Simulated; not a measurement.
# C4La2Si4, r2SCAN with spin-orbit coupling: a self-consistent calculation at fixed positions

Program: an electronic-structure code (development build), plane waves with its own PAW datasets. The cell is a known structure type with other elements put in, at an estimated volume. It was generated, and needn't be a real material.

## Input

Lengths are in Å, energies in eV and positions fractional. Keys for the starting density, mixing and convergence are left out.

```yaml
crystal:
  lattice:
    - [4.212912, 0.0, 0.0]
    - [0.0, 4.212912, 0.0]
    - [0.0, 0.0, 8.734588]
  atoms:
    - { symbol: C, position: [0.173, 0.5, 0.25] }
    - { symbol: C, position: [0.5, 0.827, 0.75] }
    - { symbol: C, position: [0.827, 0.5, 0.25] }
    - { symbol: C, position: [0.5, 0.173, 0.75] }
    - { symbol: La, position: [0.0, 0.0, 0.0] }
    - { symbol: La, position: [0.0, 0.0, 0.5] }
    - { symbol: Si, position: [0.5, 0.226, 0.25] }
    - { symbol: Si, position: [0.226, 0.5, 0.75] }
    - { symbol: Si, position: [0.5, 0.774, 0.25] }
    - { symbol: Si, position: [0.774, 0.5, 0.75] }
kpoints:
  mp_grid: { grid: [4, 4, 2], shift: [0.5, 0.5, 0.0] }
magnetization:
  noncollinear: true
  spin_orbit: true
scf:
  occupations: { method: gaussian, width: 0.069 }
hamiltonian:
  pseudopotentials: { kind: paw_fr }
  xc: r2scan
basis:
  ecutwfc: 500
```

## Result

- Free energy: -16059.6316 eV per cell, -1605.9632 eV per atom (its zero depends on the PAW datasets)
- Energy extrapolated to zero smearing: -16059.6248 eV per cell
- Valence electrons: 54
- k-points at the start of the run: 6
- Spin: spinor wavefunctions, with every site's spin moment under 0.01 μB

Electrons near each atom are the smooth valence density's integral over a sphere (radii in Å: C 1.06, La 1.40, Si 1.40). The spheres may overlap, only waves up to 11 Å⁻¹ are summed, and the values aren't ionic charges.

| Atom | Electrons |
|---|---|
| C 1 | 4.33 |
| C 2 | 4.33 |
| C 3 | 4.33 |
| C 4 | 4.33 |
| La 5 | 8.22 |
| La 6 | 8.22 |
| Si 7 | 4.89 |
| Si 8 | 4.89 |
| Si 9 | 4.89 |
| Si 10 | 4.89 |

Long-wave Fourier components of the smooth valence density, as its integral over the cell times exp(-iG·r), in electrons:

| h k l | d, Å | Re | Im |
|---|---|---|---|
| 0 0 2 | 4.367 | -8.53 | 0.00 |
| 0 1 0 | 4.213 | 5.63 | 0.00 |
| 1 0 0 | 4.213 | 5.63 | 0.00 |
| 0 1 1 | 3.795 | 0.00 | 4.03 |
| 0 1 -1 | 3.795 | 0.00 | -4.03 |
| 1 0 1 | 3.795 | 0.00 | -4.03 |
| 1 0 -1 | 3.795 | 0.00 | 4.03 |
| 0 1 2 | 3.032 | 12.6 | 0.00 |
| 0 1 -2 | 3.032 | 12.6 | 0.00 |
| 1 0 2 | 3.032 | 12.6 | 0.00 |
| 1 0 -2 | 3.032 | 12.6 | 0.00 |
| 1 1 0 | 2.979 | 2.57 | 0.00 |
| 1 -1 0 | 2.979 | 2.57 | 0.00 |
| 1 1 2 | 2.461 | 9.19 | 0.00 |

This state isn't known to be the ground state.
